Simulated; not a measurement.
# Ag3SI, a composed functional: a self-consistent calculation at fixed positions

Program: an electronic-structure code (development build), plane waves with its own PAW datasets. The cell is strained, with displaced atoms. It was generated, and needn't be a real material.

## Input

Lengths are in Å, energies in eV and positions fractional. Keys for the starting density, mixing and convergence are left out.

```yaml
crystal:
  lattice:
    - [4.86526, 0.007037, 0.003623]
    - [0.007037, 4.890379, 0.00197]
    - [0.003623, 0.00197, 4.882665]
  atoms:
    - { symbol: Ag, position: [0.525828, 0.855323, 0.049952] }
    - { symbol: Ag, position: [0.990323, 0.504104, 0.906769] }
    - { symbol: Ag, position: [0.876368, 0.983635, 0.52906] }
    - { symbol: S, position: [0.995416, 0.040461, 0.006881] }
    - { symbol: I, position: [0.545122, 0.509889, 0.50587] }
kpoints:
  mp_grid: { grid: [4, 4, 4], shift: [0.5, 0.0, 0.0] }
magnetization:
  spin_polarized: false
scf:
  occupations: { method: fermi_dirac }
  lower_state_search: "off"
hamiltonian:
  pseudopotentials: { kind: paw }
  xc: { exchange: b88, correlation: pbe }
basis:
  ecutwfc: 420
```

## Result

- Free energy: -31266.6958 eV per cell, -6253.3392 eV per atom (its zero depends on the PAW datasets)
- Energy extrapolated to zero smearing: -31266.6947 eV per cell
- Valence electrons: 80
- k-points at the start of the run: 32
- Spin: not polarised

Electrons near each atom are the smooth valence density's integral over a sphere (radii in Å: Ag 1.40, S 1.32, I 1.40). The spheres may overlap, only waves up to 11 Å⁻¹ are summed, and the values aren't ionic charges.

| Atom | Electrons |
|---|---|
| Ag 1 | 18.04 |
| Ag 2 | 18.09 |
| Ag 3 | 18.07 |
| S 4 | 5.48 |
| I 5 | 15.13 |

Long-wave Fourier components of the smooth valence density, as its integral over the cell times exp(-iG·r), in electrons:

| h k l | d, Å | Re | Im |
|---|---|---|---|
| 0 1 0 | 4.890 | 0.44 | 14.4 |
| 0 0 1 | 4.883 | 3.63 | 7.13 |
| 1 0 0 | 4.865 | 2.94 | 18.7 |
| 0 1 1 | 3.457 | 0.27 | -0.56 |
| 1 1 0 | 3.454 | -1.40 | -3.79 |
| 0 1 -1 | 3.454 | -5.42 | 16.1 |
| 1 0 1 | 3.449 | 1.22 | 3.33 |
| 1 -1 0 | 3.444 | 4.52 | 18.0 |
| 1 0 -1 | 3.444 | 4.51 | -22.8 |
| 1 1 1 | 2.822 | -36.6 | -16.9 |
| 1 1 -1 | 2.818 | -28.8 | -12.3 |
| 1 -1 1 | 2.815 | -29.2 | 1.65 |
| 1 -1 -1 | 2.814 | -34.4 | 7.43 |
| 0 2 0 | 2.445 | 28.1 | 10.1 |

This state isn't known to be the ground state.
